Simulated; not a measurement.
# O2S2La2Cu2, LDA: a self-consistent calculation at fixed positions

Program: an electronic-structure code (development build), plane waves with its own PAW datasets. The cell is strained, with displaced atoms. It was generated, and needn't be a real material.

## Input

Lengths are in Å, energies in eV and positions fractional. Keys for the starting density, mixing and convergence are left out.

```yaml
crystal:
  lattice:
    - [3.870375, -0.003254, -0.068761]
    - [-0.003254, 3.862169, -0.069657]
    - [-0.146554, -0.148463, 8.47115]
  atoms:
    - { symbol: O, position: [0.303419, 0.751613, 0.014532] }
    - { symbol: O, position: [0.700493, 0.209182, 0.991045] }
    - { symbol: S, position: [0.222628, 0.222655, 0.63983] }
    - { symbol: S, position: [0.788725, 0.785859, 0.319445] }
    - { symbol: La, position: [0.243344, 0.288534, 0.14858] }
    - { symbol: La, position: [0.797569, 0.746977, 0.862276] }
    - { symbol: Cu, position: [0.270289, 0.67831, 0.510074], spin: 1, spin_axis: [0.73887, 0.54943, 0.39012] }
    - { symbol: Cu, position: [0.755711, 0.302855, 0.47471], spin: 1, spin_axis: [-0.60418, 0.75555, 0.25322] }
kpoints:
  mp_grid: { grid: [5, 5, 2], shift: [0.5, 0.0, 0.5] }
magnetization:
  noncollinear: true
  spin_orbit: false
scf:
  occupations: { method: fermi_dirac }
hamiltonian:
  pseudopotentials: { kind: paw }
  xc: lda
basis:
  ecutwfc: 420
```

## Result

- Free energy: -28123.8572 eV per cell, -3515.4821 eV per atom (its zero depends on the PAW datasets)
- Energy extrapolated to zero smearing: -28123.8571 eV per cell
- Valence electrons: 84
- k-points at the start of the run: 25
- Spin: spinor wavefunctions, with every site's spin moment under 0.01 μB

Electrons near each atom are the smooth valence density's integral over a sphere (radii in Å: O 0.95, S 1.32, La 1.40, Cu 1.40). The spheres may overlap, only waves up to 11 Å⁻¹ are summed, and the values aren't ionic charges.

| Atom | Electrons |
|---|---|
| O 1 | 5.77 |
| O 2 | 5.77 |
| S 3 | 5.56 |
| S 4 | 5.46 |
| La 5 | 8.44 |
| La 6 | 8.48 |
| Cu 7 | 18.95 |
| Cu 8 | 18.90 |

Long-wave Fourier components of the smooth valence density, as the integral over the cell of the density times exp(-iG·r), in electrons:

| h k l | d, Å | Re | Im |
|---|---|---|---|
| 0 0 1 | 8.463 | -18.6 | -3.11 |
| 0 0 2 | 4.232 | 36.2 | 1.99 |
| 1 0 0 | 3.869 | -1.24 | -0.14 |
| 0 1 0 | 3.860 | -10.9 | -0.44 |
| 1 0 -1 | 3.566 | -1.57 | 0.41 |
| 0 1 -1 | 3.560 | 16.6 | 0.68 |
| 1 0 1 | 3.473 | -0.97 | 1.45 |
| 0 1 1 | 3.466 | 6.70 | 2.86 |
| 1 0 -2 | 2.906 | 14.3 | -2.47 |
| 0 1 -2 | 2.904 | -5.23 | -0.85 |
| 0 0 3 | 2.821 | -20.2 | -1.80 |
| 1 0 2 | 2.807 | -22.9 | 0.52 |
| 0 1 2 | 2.803 | -13.3 | -0.33 |
| 1 -1 0 | 2.736 | -22.3 | 4.53 |

This state isn't known to be the ground state.
